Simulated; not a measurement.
# Os2Ga4, PBE: a self-consistent calculation at fixed positions

Program: an electronic-structure code (development build), plane waves with its own PAW datasets. The cell matches entry 1522721 of the Crystallography Open Database, at 1.048 times its volume per atom.

## Input

Lengths are in Å, energies in eV and positions fractional. Keys for the starting density, mixing and convergence are left out.

```yaml
crystal:
  lattice:
    - [0.0, 4.814273, 0.0]
    - [0.0, -2.407137, 4.44203]
    - [4.185574, 2.407137, 0.0]
  atoms:
    - { symbol: Os, position: [0.0, 0.0, 0.0] }
    - { symbol: Os, position: [0.25, 0.5, 0.5] }
    - { symbol: Ga, position: [0.67, 0.0, 0.66] }
    - { symbol: Ga, position: [0.33, 0.0, 0.34] }
    - { symbol: Ga, position: [0.58, 0.5, 0.84] }
    - { symbol: Ga, position: [0.92, 0.5, 0.16] }
kpoints:
  mp_grid: { grid: [5, 4, 4], shift: [0.0, 0.5, 0.5] }
magnetization:
  spin_polarized: false
scf:
  occupations: { method: fermi_dirac }
  lower_state_search: "off"
hamiltonian:
  pseudopotentials: { kind: paw }
  xc: pbe
basis:
  ecutwfc: 420
```

## Result

- Free energy: -37902.0089 eV per cell, -6317.0015 eV per atom (its zero depends on the PAW datasets)
- Energy extrapolated to zero smearing: -37902.0074 eV per cell
- Valence electrons: 84
- k-points at the start of the run: 40
- Spin: not polarised

Electrons near each atom are the smooth valence density's integral over a sphere (radii in Å: Os 1.40, Ga 1.40). The spheres may overlap, only waves up to 11 Å⁻¹ are summed, and the values aren't ionic charges.

| Atom | Electrons |
|---|---|
| Os 1 | 14.86 |
| Os 2 | 14.86 |
| Ga 3 | 12.35 |
| Ga 4 | 12.35 |
| Ga 5 | 12.35 |
| Ga 6 | 12.35 |

Long-wave Fourier components of the smooth valence density, as its integral over the cell times exp(-iG·r), in electrons:

| h k l | d, Å | Re | Im |
|---|---|---|---|
| 1 0 0 | 3.777 | 1.32 | -1.32 |
| 1 0 1 | 3.777 | 1.32 | 1.32 |
| 1 -1 0 | 3.777 | 1.32 | 1.32 |
| 1 -1 1 | 3.777 | 1.32 | -1.32 |
| 0 1 1 | 3.046 | -1.09 | 0.00 |
| 0 1 -1 | 3.046 | -1.09 | 0.00 |
| 1 -2 0 | 2.415 | -0.70 | 0.70 |
| 1 -2 1 | 2.415 | -0.71 | -0.71 |
| 1 1 0 | 2.415 | -0.70 | -0.70 |
| 1 1 1 | 2.415 | -0.70 | 0.70 |
| 1 0 2 | 2.330 | 22.1 | -22.1 |
| 1 -1 2 | 2.330 | 22.1 | 22.1 |
| 1 -1 -1 | 2.330 | 22.1 | -22.1 |
| 1 0 -1 | 2.330 | 22.1 | 22.1 |

This state isn't known to be the ground state.
